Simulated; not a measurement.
# NH2, PBE: a self-consistent calculation at fixed positions

Program: an electronic-structure code (development build), plane waves with its own PAW datasets. The system is an isolated atom, molecule or cluster in a periodic box.

## Input

Lengths are in Å, energies in eV and positions fractional. Keys for the starting density, mixing and convergence are left out.

```yaml
crystal:
  lattice:
    - [10.056503, 0.0, 0.0]
    - [0.0, 10.304573, 0.0]
    - [0.0, 0.0, 9.393187]
  atoms:
    - { symbol: "N", position: [0.471339282, 0.510276126, 0.524778393], spin: 1.0 }
    - { symbol: H, position: [0.517775392, 0.423962706, 0.515357185] }
    - { symbol: H, position: [0.528660718, 0.576037294, 0.475221607] }
kpoints:
  mp_grid: { grid: [1, 1, 1], shift: [0.0, 0.0, 0.0] }
magnetization:
  spin_polarized: true
scf:
  occupations: { method: fermi_dirac, width: 0.0109 }
hamiltonian:
  pseudopotentials: { kind: paw }
  xc: pbe
basis:
  ecutwfc: 420
```

## Result

- Free energy: -414.0801 eV per cell, -138.0267 eV per atom (its zero depends on the PAW datasets)
- Energy extrapolated to zero smearing: -414.0801 eV per cell
- Valence electrons: 7
- k-points at the start of the run: 1
- Spin: collinear
- Total spin moment of the cell: about 1.0 μB

Electrons near each atom are the smooth valence density's integral over a sphere (radii in Å: N 1.02, H 0.66). The spheres may overlap, only waves up to 11 Å⁻¹ are summed, and the values aren't ionic charges. The spin moments are the program's own, from other spheres that don't overlap.

| Atom | Electrons | Spin moment, μB |
|---|---|---|
| N 1 | 4.99 | 0.23 |
| H 2 | 0.98 | 0.00 |
| H 3 | 0.99 | 0.00 |

Long-wave Fourier components of the smooth valence density, as its integral over the cell times exp(-iG·r), in electrons:

| h k l | d, Å | Re | Im |
|---|---|---|---|
| 0 1 0 | 10.305 | -6.56 | 0.34 |
| 1 0 0 | 10.056 | -6.58 | -0.76 |
| 0 0 1 | 9.393 | -6.59 | 0.78 |
| 1 1 0 | 7.197 | 6.22 | 0.42 |
| 1 -1 0 | 7.197 | 6.12 | 1.06 |
| 0 1 1 | 6.942 | 6.20 | -1.07 |
| 0 1 -1 | 6.942 | 6.16 | 0.43 |
| 1 0 1 | 6.864 | 6.39 | -0.03 |
| 1 0 -1 | 6.864 | 6.01 | 1.43 |
| 1 1 1 | 5.713 | -6.06 | 0.34 |
| 1 1 -1 | 5.713 | -5.66 | -1.11 |
| 1 -1 1 | 5.713 | -5.92 | -0.30 |
| 1 -1 -1 | 5.713 | -5.62 | -1.66 |
| 0 2 0 | 5.152 | 5.41 | -0.61 |

This state isn't known to be the ground state.
